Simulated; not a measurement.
# Rb2Cu2Sr2F6, a composed functional +U: a self-consistent calculation at fixed positions

Program: an electronic-structure code (development build), plane waves with its own PAW datasets. The cell is a known structure type with other elements put in, at an estimated volume. It was generated, and needn't be a real material.

## Input

Lengths are in Å, energies in eV and positions fractional. Keys for the starting density, mixing and convergence are left out.

```yaml
crystal:
  lattice:
    - [3.72223564, 0.0, 0.0]
    - [1.86111831, -6.75091468, 0.0]
    - [0.0, 0.0, -9.60410243]
  atoms:
    - { symbol: Rb, position: [0.7418, 0.5164, 0.75] }
    - { symbol: Rb, position: [0.2582, 0.4836, 0.25] }
    - { symbol: Cu, position: [0.46517, 0.06966, 0.75] }
    - { symbol: Cu, position: [0.53483, 0.93034, 0.25] }
    - { symbol: Sr, position: [0.0, 0.0, 0.0] }
    - { symbol: Sr, position: [0.0, 0.0, 0.5] }
    - { symbol: F, position: [0.05873, 0.88254, 0.75] }
    - { symbol: F, position: [0.94127, 0.11746, 0.25] }
    - { symbol: F, position: [0.37895, 0.2421, 0.94161] }
    - { symbol: F, position: [0.62105, 0.7579, 0.44161] }
    - { symbol: F, position: [0.62105, 0.7579, 0.05839] }
    - { symbol: F, position: [0.37895, 0.2421, 0.55839] }
kpoints:
  mp_grid: { grid: [5, 3, 2], shift: [0.5, 0.5, 0.0] }
magnetization:
  spin_polarized: false
scf:
  occupations: { method: fermi_dirac }
  lower_state_search: "off"
hamiltonian:
  pseudopotentials: { kind: paw }
  xc:
    exchange: { pbe: { weight: 1.0, kappa: 0.477, mu: 0.217 } }
    correlation: lyp
  hubbard:
    projectors: all-electron-ortho-atomic
    sites: [{ species: Cu, l: d, u_eff: 2.58 }]
basis:
  ecutwfc: 420
```

## Result

- Free energy: -31670.5545 eV per cell, -2639.2129 eV per atom (its zero depends on the PAW datasets)
- Energy extrapolated to zero smearing: -31670.5109 eV per cell
- Valence electrons: 118
- k-points at the start of the run: 16
- Spin: not polarised

Electrons near each atom are the smooth valence density's integral over a sphere (radii in Å: Rb 1.40, Cu 1.40, Sr 1.40, F 0.96). The spheres may overlap, only waves up to 11 Å⁻¹ are summed, and the values aren't ionic charges.

| Atom | Electrons |
|---|---|
| Rb 1 | 7.43 |
| Rb 2 | 7.43 |
| Cu 3 | 18.43 |
| Cu 4 | 18.43 |
| Sr 5 | 8.08 |
| Sr 6 | 8.08 |
| F 7 | 6.67 |
| F 8 | 6.67 |
| F 9 | 6.66 |
| F 10 | 6.66 |
| F 11 | 6.66 |
| F 12 | 6.66 |

Eigenvalues of the Hubbard occupation matrices (for one spin):

- Cu 3 3d: 0.99 0.99 0.99 0.99 1.00
- Cu 4 3d: 0.99 0.99 0.99 0.99 1.00

Long-wave Fourier components of the smooth valence density, as its integral over the cell times exp(-iG·r), in electrons:

| h k l | d, Å | Re | Im |
|---|---|---|---|
| 0 1 0 | 6.751 | 45.4 | 0.00 |
| 0 1 1 | 5.523 | 14.0 | 0.00 |
| 0 1 -1 | 5.523 | -14.0 | 0.00 |
| 0 0 2 | 4.802 | -26.4 | 0.00 |
| 0 1 2 | 3.913 | -14.5 | 0.00 |
| 0 1 -2 | 3.913 | -14.5 | 0.00 |
| 1 0 0 | 3.588 | -26.2 | 0.00 |
| 1 1 0 | 3.588 | -26.2 | 0.00 |
| 0 2 0 | 3.376 | 17.4 | 0.00 |
| 1 0 1 | 3.361 | 7.05 | 0.00 |
| 1 0 -1 | 3.361 | -7.05 | 0.00 |
| 1 1 1 | 3.361 | -7.05 | 0.00 |
| 1 1 -1 | 3.361 | 7.05 | 0.00 |
| 0 2 1 | 3.184 | 14.3 | 0.00 |

This state isn't known to be the ground state.
